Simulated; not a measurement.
# GeSiSrPd2, RPBE: a self-consistent calculation at fixed positions

Program: an electronic-structure code (development build), plane waves with its own PAW datasets. The cell is a crystal's, with a point defect. It was generated, and needn't be a real material.

## Input

Lengths are in Å, energies in eV and positions fractional. Keys for the starting density, mixing and convergence are left out.

```yaml
crystal:
  lattice:
    - [0.027126, 4.236637, 0.094011]
    - [4.371106, 0.027126, 0.014022]
    - [2.18305, 2.024173, -4.949058]
  atoms:
    - { symbol: Ge, position: [0.363648, 0.374874, 0.292114] }
    - { symbol: Si, position: [0.60996, 0.616865, 0.760133] }
    - { symbol: Sr, position: [0.985002, 0.973911, 0.00901] }
    - { symbol: Pd, position: [0.735385, 0.265412, 0.485328] }
    - { symbol: Pd, position: [0.265642, 0.796198, 0.498541] }
kpoints:
  mp_grid: { grid: [5, 5, 4], shift: [0.5, 0.5, 0.5] }
magnetization:
  spin_polarized: false
scf:
  occupations: { method: fermi_dirac }
  lower_state_search: "off"
hamiltonian:
  pseudopotentials: { kind: paw }
  xc: rpbe
basis:
  ecutwfc: 420
```

## Result

- Free energy: -22454.0935 eV per cell, -4490.8187 eV per atom (its zero depends on the PAW datasets)
- Energy extrapolated to zero smearing: -22454.0532 eV per cell
- Valence electrons: 64
- k-points at the start of the run: 50
- Spin: not polarised

Electrons near each atom are the smooth valence density's integral over a sphere (radii in Å: Ge 1.40, Si 1.40, Sr 1.40, Pd 1.40). The spheres may overlap, only waves up to 11 Å⁻¹ are summed, and the values aren't ionic charges.

| Atom | Electrons |
|---|---|
| Ge 1 | 13.58 |
| Si 2 | 3.41 |
| Sr 3 | 8.11 |
| Pd 4 | 17.64 |
| Pd 5 | 17.58 |

Long-wave Fourier components of the smooth valence density, as its integral over the cell times exp(-iG·r), in electrons:

| h k l | d, Å | Re | Im |
|---|---|---|---|
| 0 0 1 | 4.999 | -26.2 | -11.0 |
| 0 1 0 | 4.014 | -0.58 | -6.05 |
| 0 1 1 | 3.996 | -4.63 | 9.49 |
| 1 0 0 | 3.961 | -5.30 | -6.54 |
| 1 0 1 | 3.839 | 2.36 | 8.13 |
| 1 1 1 | 3.060 | -7.46 | 2.54 |
| 1 -1 0 | 3.022 | -7.63 | -4.05 |
| 1 0 -1 | 2.676 | 13.6 | -2.82 |
| 0 1 -1 | 2.658 | 10.9 | -2.78 |
| 1 1 0 | 2.652 | 23.4 | 5.25 |
| 0 1 2 | 2.643 | 16.7 | 1.63 |
| 1 -1 -1 | 2.618 | 21.4 | 10.6 |
| 1 1 2 | 2.569 | 19.2 | -8.62 |
| 1 0 2 | 2.565 | 8.80 | 1.97 |

This state isn't known to be the ground state.
